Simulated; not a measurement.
# AuF5Cu, PBE with spin-orbit coupling: a self-consistent calculation at fixed positions

Program: an electronic-structure code (development build), plane waves with its own PAW datasets. The cell is strained, with displaced atoms. It was generated, and needn't be a real material.

## Input

Lengths are in Å, energies in eV and positions fractional. Keys for the starting density, mixing and convergence are left out.

```yaml
crystal:
  lattice:
    - [5.393623, -0.063678, 0.29066]
    - [-0.025947, 5.097352, -0.185642]
    - [-0.35462, -1.2687, 3.383042]
  atoms:
    - { symbol: Au, position: [0.007335, 0.034126, 0.063706] }
    - { symbol: F, position: [0.150445, 0.279133, 0.834873] }
    - { symbol: F, position: [0.83748, 0.756661, 0.242846] }
    - { symbol: F, position: [0.534253, 0.543933, 0.489724] }
    - { symbol: F, position: [0.687721, 0.12208, 0.877354] }
    - { symbol: F, position: [0.285732, 0.817734, 0.086941] }
    - { symbol: Cu, position: [0.532887, 0.538716, 0.077541], spin: 1, spin_axis: [-0.09768, -0.34946, 0.93185] }
kpoints:
  mp_grid: { grid: [4, 4, 5], shift: [0.0, 0.5, 0.0] }
magnetization:
  noncollinear: true
  spin_orbit: true
scf:
  occupations: { method: fermi_dirac, width: 0.0284 }
hamiltonian:
  pseudopotentials: { kind: paw_fr }
  xc: pbe
basis:
  ecutwfc: 420
```

## Result

- Free energy: -23846.2377 eV per cell, -3406.6054 eV per atom (its zero depends on the PAW datasets)
- Energy extrapolated to zero smearing: -23846.2358 eV per cell
- Valence electrons: 73
- k-points at the start of the run: 80
- Spin: spinor wavefunctions
- Total spin moment of the cell: about (-0.3, -0.2, 0.5) μB

Electrons near each atom are the smooth valence density's integral over a sphere (radii in Å: Au 1.40, F 0.96, Cu 1.40). The spheres may overlap, only waves up to 11 Å⁻¹ are summed, and the values aren't ionic charges. The spin moments are the program's own, under a smooth weight round each atom that overlaps its neighbours', so an atom can show some of a neighbour's spin and they needn't add up to the total.

| Atom | Electrons | Spin moment (x, y, z), μB |
|---|---|---|
| Au 1 | 18.23 | 0.00, -0.01, 0.01 |
| F 2 | 6.69 | -0.01, -0.01, 0.01 |
| F 3 | 6.71 | -0.02, -0.01, 0.03 |
| F 4 | 7.04 | -0.09, -0.05, 0.13 |
| F 5 | 6.69 | -0.01, -0.01, 0.02 |
| F 6 | 6.75 | -0.01, -0.01, 0.02 |
| Cu 7 | 20.44 | -0.22, -0.12, 0.33 |

Long-wave Fourier components of the smooth valence density, as its integral over the cell times exp(-iG·r), in electrons:

| h k l | d, Å | Re | Im |
|---|---|---|---|
| 1 0 0 | 5.393 | -3.92 | 4.10 |
| 0 1 0 | 4.709 | -1.13 | 3.99 |
| 1 -1 0 | 3.616 | 32.3 | 5.74 |
| 1 1 0 | 3.482 | 27.9 | -10.0 |
| 0 1 -1 | 3.419 | -8.37 | -4.79 |
| 0 0 1 | 3.349 | 31.1 | -12.0 |
| 1 1 -1 | 2.925 | 23.4 | 5.32 |
| 1 0 -1 | 2.917 | -0.86 | -3.59 |
| 1 -1 1 | 2.852 | 4.39 | -9.07 |
| 1 0 1 | 2.778 | 5.46 | -0.16 |
| 2 0 0 | 2.696 | 15.5 | -10.3 |
| 0 2 -1 | 2.410 | 9.39 | 0.42 |
| 2 -1 0 | 2.380 | 0.58 | 5.69 |
| 0 2 0 | 2.355 | 11.5 | -11.2 |

This state isn't known to be the ground state.
